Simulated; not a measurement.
# Ti4C2, r2SCANh: a self-consistent calculation at fixed positions

Program: an electronic-structure code (development build), plane waves with its own PAW datasets. The cell is a known structure type with other elements put in, at an estimated volume. It was generated, and needn't be a real material.

## Input

Lengths are in Å, energies in eV and positions fractional. Keys for the starting density, mixing and convergence are left out.

```yaml
crystal:
  lattice:
    - [5.06602, 0.0, 0.0]
    - [0.0, 4.582162, 0.0]
    - [0.0, 0.0, 3.041543]
  atoms:
    - { symbol: Ti, position: [0.65875, 0.25295, 0.0] }
    - { symbol: Ti, position: [0.34125, 0.74705, 0.0] }
    - { symbol: Ti, position: [0.15875, 0.24705, 0.5] }
    - { symbol: Ti, position: [0.84125, 0.75295, 0.5] }
    - { symbol: C, position: [0.0, 0.0, 0.0] }
    - { symbol: C, position: [0.5, 0.5, 0.5] }
kpoints:
  mp_grid: { grid: [2, 3, 4], shift: [0, 0, 0] }
magnetization:
  spin_polarized: false
scf:
  occupations: { method: fermi_dirac }
hamiltonian:
  pseudopotentials: { kind: paw }
  xc: r2scanh
basis:
  ecutwfc: 500
```

## Result

The hybrid ran on the mesh above. Its free energy and density were then corrected to a 4×4×6 mesh, by adding the change that an r2SCAN run showed between the two meshes.

- Free energy: -10521.9250 eV per cell, -1753.6542 eV per atom (its zero depends on the PAW datasets)
- Valence electrons: 56
- k-points at the start of the run: 12
- Spin: not polarised

Electrons near each atom are the smooth valence density's integral over a sphere (radii in Å: Ti 1.40, C 1.06). The spheres may overlap, only waves up to 11 Å⁻¹ are summed, and the values aren't ionic charges.

| Atom | Electrons |
|---|---|
| Ti 1 | 11.50 |
| Ti 2 | 11.50 |
| Ti 3 | 11.50 |
| Ti 4 | 11.50 |
| C 5 | 4.19 |
| C 6 | 4.19 |

Long-wave Fourier components of the smooth valence density, as its integral over the cell times exp(-iG·r), in electrons:

| h k l | d, Å | Re | Im |
|---|---|---|---|
| 1 1 0 | 3.398 | 5.81 | 0.00 |
| 1 -1 0 | 3.398 | 5.81 | 0.00 |
| 1 0 1 | 2.608 | -9.81 | 0.00 |
| 1 0 -1 | 2.608 | -9.81 | 0.00 |
| 0 1 1 | 2.534 | 3.52 | 0.00 |
| 0 1 -1 | 2.534 | 3.52 | 0.00 |
| 2 0 0 | 2.533 | -6.16 | 0.00 |
| 0 2 0 | 2.291 | -19.0 | 0.00 |
| 1 1 1 | 2.266 | 18.7 | 0.00 |
| 1 1 -1 | 2.266 | 18.7 | 0.00 |
| 1 -1 1 | 2.266 | -18.7 | 0.00 |
| 1 -1 -1 | 2.266 | -18.7 | 0.00 |
| 2 1 0 | 2.217 | -19.7 | 0.00 |
| 2 -1 0 | 2.217 | 19.7 | 0.00 |

This state isn't known to be the ground state.
